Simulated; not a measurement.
# NbN, PBE +U: a self-consistent calculation at fixed positions

Program: an electronic-structure code (development build), plane waves with its own PAW datasets. The cell is a known structure type with other elements put in, at an estimated volume. It was generated, and needn't be a real material.

## Input

Lengths are in Å, energies in eV and positions fractional. Keys for the starting density, mixing and convergence are left out.

```yaml
crystal:
  lattice:
    - [0.0, 2.34440723, 2.34440723]
    - [2.34440723, 0.0, 2.34440723]
    - [2.34440723, 2.34440723, 0.0]
  atoms:
    - { symbol: Nb, position: [0.0, 0.0, 0.0], spin: 2.0 }
    - { symbol: "N", position: [0.25, 0.25, 0.25] }
kpoints:
  mp_grid: { grid: [7, 7, 7], shift: [0.0, 0.0, 0.0] }
magnetization:
  spin_polarized: true
scf:
  occupations: { method: fermi_dirac }
hamiltonian:
  pseudopotentials: { kind: paw }
  xc: pbe
  hubbard:
    projectors: all-electron-ortho-atomic
    sites: [{ species: Nb, l: d, u_eff: 1.63 }]
basis:
  ecutwfc: 420
```

## Result

- Free energy: -4935.7783 eV per cell, -2467.8892 eV per atom (its zero depends on the PAW datasets)
- Energy extrapolated to zero smearing: -4935.7590 eV per cell
- Valence electrons: 18
- k-points at the start of the run: 20
- Spin: collinear, with every site's spin moment under 0.01 μB

Electrons near each atom are the smooth valence density's integral over a sphere (radii in Å: Nb 1.40, N 1.02). The spheres may overlap, only waves up to 11 Å⁻¹ are summed, and the values aren't ionic charges.

| Atom | Electrons |
|---|---|
| Nb 1 | 11.87 |
| N 2 | 5.17 |

Eigenvalues of the Hubbard occupation matrices (spin up; spin down):

- Nb 1 4d: 0.33 0.33 0.44 0.44 0.44; 0.33 0.33 0.44 0.44 0.44

Long-wave Fourier components of the smooth valence density, as its integral over the cell times exp(-iG·r), in electrons:

| h k l | d, Å | Re | Im |
|---|---|---|---|
| 0 0 1 | 2.707 | 6.01 | -3.12 |
| 0 1 0 | 2.707 | 6.01 | -3.12 |
| 1 0 0 | 2.707 | 6.01 | -3.12 |
| 1 1 1 | 2.707 | 6.01 | 3.12 |
| 0 1 1 | 2.344 | 2.19 | 0.00 |
| 1 0 1 | 2.344 | 2.19 | 0.00 |
| 1 1 0 | 2.344 | 2.19 | 0.00 |
| 0 1 -1 | 1.658 | 3.86 | 0.00 |
| 1 0 -1 | 1.658 | 3.86 | 0.00 |
| 1 1 2 | 1.658 | 3.86 | 0.00 |
| 1 2 1 | 1.658 | 3.86 | 0.00 |
| 1 -1 0 | 1.658 | 3.86 | 0.00 |
| 2 1 1 | 1.658 | 3.86 | 0.00 |
| 0 1 2 | 1.414 | 1.44 | 0.84 |

This state isn't known to be the ground state.
